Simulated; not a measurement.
# Se8Cu4Ce4, PBE: a self-consistent calculation at fixed positions

Program: an electronic-structure code (development build), plane waves with its own PAW datasets. The cell is strained, with displaced atoms. It was generated, and needn't be a real material.

## Input

Lengths are in Å, energies in eV and positions fractional. Keys for the starting density, mixing and convergence are left out.

```yaml
crystal:
  lattice:
    - [7.220253, 0.092079, -0.124026]
    - [0.102537, 7.506231, -0.100922]
    - [-1.114462, -0.107769, 7.1468]
  atoms:
    - { symbol: Se, position: [0.55197, 0.286847, 0.993208] }
    - { symbol: Se, position: [0.413136, 0.786858, 0.499891] }
    - { symbol: Se, position: [0.429948, 0.736749, 0.981246] }
    - { symbol: Se, position: [0.577577, 0.20099, 0.494339] }
    - { symbol: Se, position: [0.103902, 0.396684, 0.277937] }
    - { symbol: Se, position: [0.927105, 0.863219, 0.247535] }
    - { symbol: Se, position: [0.883543, 0.581985, 0.703385] }
    - { symbol: Se, position: [0.093424, 0.123445, 0.741175] }
    - { symbol: Cu, position: [0.062865, 0.689875, 0.066059] }
    - { symbol: Cu, position: [0.927576, 0.186385, 0.468449] }
    - { symbol: Cu, position: [0.930472, 0.363899, 0.945314] }
    - { symbol: Cu, position: [0.065591, 0.839493, 0.54499] }
    - { symbol: Ce, position: [0.2914, 0.053882, 0.183799] }
    - { symbol: Ce, position: [0.711095, 0.562347, 0.29582] }
    - { symbol: Ce, position: [0.722759, 0.928863, 0.815709] }
    - { symbol: Ce, position: [0.292976, 0.449765, 0.719816] }
kpoints:
  mp_grid: { grid: [3, 3, 3], shift: [0.0, 0.0, 0.5] }
magnetization:
  spin_polarized: false
scf:
  occupations: { method: fermi_dirac }
  lower_state_search: "off"
hamiltonian:
  pseudopotentials: { kind: paw }
  xc: pbe
basis:
  ecutwfc: 420
```

## Result

- Free energy: -96572.5455 eV per cell, -6035.7841 eV per atom (its zero depends on the PAW datasets)
- Energy extrapolated to zero smearing: -96571.9240 eV per cell
- Valence electrons: 252
- k-points at the start of the run: 14
- Spin: not polarised

Electrons near each atom are the smooth valence density's integral over a sphere (radii in Å: Se 1.40, Cu 1.40, Ce 1.40). The spheres may overlap, only waves up to 11 Å⁻¹ are summed, and the values aren't ionic charges.

| Atom | Electrons |
|---|---|
| Se 1 | 15.08 |
| Se 2 | 15.03 |
| Se 3 | 15.07 |
| Se 4 | 15.02 |
| Se 5 | 15.08 |
| Se 6 | 15.40 |
| Se 7 | 15.07 |
| Se 8 | 15.26 |
| Cu 9 | 18.57 |
| Cu 10 | 18.57 |
| Cu 11 | 18.40 |
| Cu 12 | 18.58 |
| Ce 13 | 9.28 |
| Ce 14 | 9.26 |
| Ce 15 | 9.24 |
| Ce 16 | 9.28 |

Long-wave Fourier components of the smooth valence density, as its integral over the cell times exp(-iG·r), in electrons:

| h k l | d, Å | Re | Im |
|---|---|---|---|
| 0 1 0 | 7.502 | -3.35 | 3.33 |
| 0 0 1 | 7.125 | -5.88 | 1.93 |
| 1 0 0 | 7.114 | 51.4 | -1.44 |
| 1 0 -1 | 5.527 | -4.89 | 0.70 |
| 0 1 -1 | 5.235 | -36.0 | 4.99 |
| 1 1 0 | 5.219 | 11.6 | -3.86 |
| 1 -1 0 | 5.107 | -21.3 | -8.45 |
| 0 1 1 | 5.100 | -21.4 | 3.05 |
| 1 0 1 | 4.653 | -11.6 | -4.86 |
| 1 1 -1 | 4.531 | -31.3 | 2.32 |
| 1 -1 -1 | 4.373 | -4.78 | -6.04 |
| 1 -1 1 | 3.959 | -19.3 | -2.98 |
| 1 1 1 | 3.949 | -5.78 | 4.75 |
| 0 2 0 | 3.751 | -50.0 | 11.1 |

This state isn't known to be the ground state.
